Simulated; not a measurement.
# Gd4Mo2Sb4C2, r2SCAN: a self-consistent calculation at fixed positions

Program: an electronic-structure code (development build), plane waves with its own PAW datasets. The cell is disordered. It was generated, and needn't be a real material.

## Input

Lengths are in Å, energies in eV and positions fractional. Keys for the starting density, mixing and convergence are left out.

```yaml
crystal:
  lattice:
    - [6.705545, 1.263857, -0.232912]
    - [0.918263, 6.29543, 1.32607]
    - [0.323969, -0.677397, 6.509746]
  atoms:
    - { symbol: Gd, position: [0.644709, 0.203453, 0.786394] }
    - { symbol: Gd, position: [0.938468, 0.848122, 0.156692] }
    - { symbol: Gd, position: [0.266722, 0.118359, 0.271042] }
    - { symbol: Gd, position: [0.745857, 0.34568, 0.302065] }
    - { symbol: Mo, position: [0.34545, 0.535632, 0.031271] }
    - { symbol: Mo, position: [0.320678, 0.578335, 0.516239] }
    - { symbol: Sb, position: [0.887353, 0.624411, 0.567202] }
    - { symbol: Sb, position: [0.212506, 0.91266, 0.761711] }
    - { symbol: Sb, position: [0.620857, 0.749755, 0.897067] }
    - { symbol: Sb, position: [0.030214, 0.311554, 0.874658] }
    - { symbol: C, position: [0.280647, 0.226576, 0.641889] }
    - { symbol: C, position: [0.921935, 0.962865, 0.562041] }
kpoints:
  mp_grid: { grid: [3, 3, 3], shift: [0.5, 0.5, 0.5] }
magnetization:
  spin_polarized: false
scf:
  occupations: { method: fermi_dirac, width: 0.1218 }
  lower_state_search: standard
hamiltonian:
  pseudopotentials: { kind: paw }
  xc: r2scan
basis:
  ecutwfc: 500
```

## Result

- Free energy: -73780.7826 eV per cell, -6148.3986 eV per atom (its zero depends on the PAW datasets)
- Valence electrons: 168
- Spin: not polarised

Electrons near each atom are the smooth valence density's integral over a sphere (radii in Å: Gd 1.40, Mo 1.40, Sb 1.40, C 1.06). The spheres may overlap, only waves up to 11 Å⁻¹ are summed, and the values aren't ionic charges.

| Atom | Electrons |
|---|---|
| Gd 1 | 15.97 |
| Gd 2 | 15.95 |
| Gd 3 | 15.84 |
| Gd 4 | 15.91 |
| Mo 5 | 12.50 |
| Mo 6 | 12.37 |
| Sb 7 | 13.32 |
| Sb 8 | 13.39 |
| Sb 9 | 13.34 |
| Sb 10 | 13.41 |
| C 11 | 3.57 |
| C 12 | 3.53 |

Long-wave Fourier components of the smooth valence density, as its integral over the cell times exp(-iG·r), in electrons:

| h k l | d, Å | Re | Im |
|---|---|---|---|
| 0 0 1 | 6.508 | 8.12 | 10.5 |
| 1 0 0 | 6.483 | 9.47 | -2.21 |
| 0 1 0 | 6.134 | -5.47 | -2.88 |
| 1 1 0 | 5.376 | 11.2 | -1.45 |
| 0 1 1 | 4.749 | 3.25 | 2.20 |
| 1 0 -1 | 4.690 | -3.88 | 8.02 |
| 1 0 1 | 4.502 | -5.60 | -5.13 |
| 1 1 1 | 4.292 | 4.04 | -6.22 |
| 0 1 -1 | 4.224 | 11.4 | 0.77 |
| 1 1 -1 | 4.012 | -3.09 | 1.01 |
| 1 -1 0 | 3.889 | 6.13 | -13.2 |
| 1 -1 -1 | 3.493 | 23.0 | 34.7 |
| 2 1 0 | 3.329 | -19.2 | -2.31 |
| 0 0 2 | 3.254 | -17.4 | 8.05 |

This state isn't known to be the ground state.
